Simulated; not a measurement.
# Si8Nd4, r2SCAN: a self-consistent calculation at fixed positions

Program: an electronic-structure code (development build), plane waves with its own PAW datasets. The cell is a slab in vacuum. It was generated, and needn't be a real material.

## Input

Lengths are in Å, energies in eV and positions fractional. Keys for the starting density, mixing and convergence are left out.

```yaml
crystal:
  lattice:
    - [7.104937, 0.0, 0.0]
    - [1.115292, 4.006222, 0.0]
    - [0.0, 0.0, 23.87965844]
  atoms:
    - { symbol: Si, position: [0.223105, 0.373694, 0.39351521] }
    - { symbol: Si, position: [0.400655, 0.241454, 0.5516326] }
    - { symbol: Si, position: [0.770367, 0.085877, 0.43216395] }
    - { symbol: Si, position: [0.937319, 0.944369, 0.58954575] }
    - { symbol: Si, position: [0.444162, 0.201701, 0.45786256] }
    - { symbol: Si, position: [0.619391, 0.088325, 0.62052249] }
    - { symbol: Si, position: [0.889747, 0.492582, 0.41427914] }
    - { symbol: Si, position: [0.068689, 0.370249, 0.57817445] }
    - { symbol: Nd, position: [0.130748, 0.866428, 0.48689396] }
    - { symbol: Nd, position: [0.322521, 0.743531, 0.64404851] }
    - { symbol: Nd, position: [0.511679, 0.729053, 0.35595149] }
    - { symbol: Nd, position: [0.674178, 0.593392, 0.52660208] }
kpoints:
  mp_grid: { grid: [3, 5, 1], shift: [0.0, 0.5, 0.0] }
magnetization:
  spin_polarized: false
scf:
  occupations: { method: fermi_dirac }
hamiltonian:
  pseudopotentials: { kind: paw }
  xc: r2scan
efield:
  axis: 3
  dipole_correction: true
basis:
  ecutwfc: 500
```

## Result

- Free energy: -34485.1357 eV per cell, -2873.7613 eV per atom (its zero depends on the PAW datasets)
- Energy extrapolated to zero smearing: -34484.4400 eV per cell
- Valence electrons: 88
- k-points at the start of the run: 8
- Spin: not polarised

Electrons near each atom are the smooth valence density's integral over a sphere (radii in Å: Si 1.40, Nd 1.40). The spheres may overlap, only waves up to 11 Å⁻¹ are summed, and the values aren't ionic charges.

| Atom | Electrons |
|---|---|
| Si 1 | 3.57 |
| Si 2 | 3.87 |
| Si 3 | 3.76 |
| Si 4 | 3.78 |
| Si 5 | 3.84 |
| Si 6 | 3.56 |
| Si 7 | 3.70 |
| Si 8 | 3.71 |
| Nd 9 | 11.68 |
| Nd 10 | 11.60 |
| Nd 11 | 11.56 |
| Nd 12 | 11.68 |

Long-wave Fourier components of the smooth valence density, as its integral over the cell times exp(-iG·r), in electrons:

| h k l | d, Å | Re | Im |
|---|---|---|---|
| 0 0 1 | 23.880 | -71.7 | 1.96 |
| 0 0 2 | 11.940 | 34.6 | -3.01 |
| 0 0 3 | 7.960 | -1.69 | 2.90 |
| 1 0 0 | 6.845 | -12.8 | -6.61 |
| 1 0 1 | 6.580 | 12.1 | 6.35 |
| 1 0 -1 | 6.580 | 1.44 | 0.57 |
| 0 0 4 | 5.970 | -9.29 | -2.22 |
| 1 0 2 | 5.938 | 0.60 | 0.45 |
| 1 0 -2 | 5.938 | 11.3 | 5.88 |
| 1 0 3 | 5.190 | -15.1 | -8.36 |
| 1 0 -3 | 5.190 | -13.6 | -6.48 |
| 0 0 5 | 4.776 | -0.08 | 1.75 |
| 1 0 4 | 4.499 | 20.3 | 11.3 |
| 1 0 -4 | 4.499 | 3.33 | 0.05 |

This state isn't known to be the ground state.
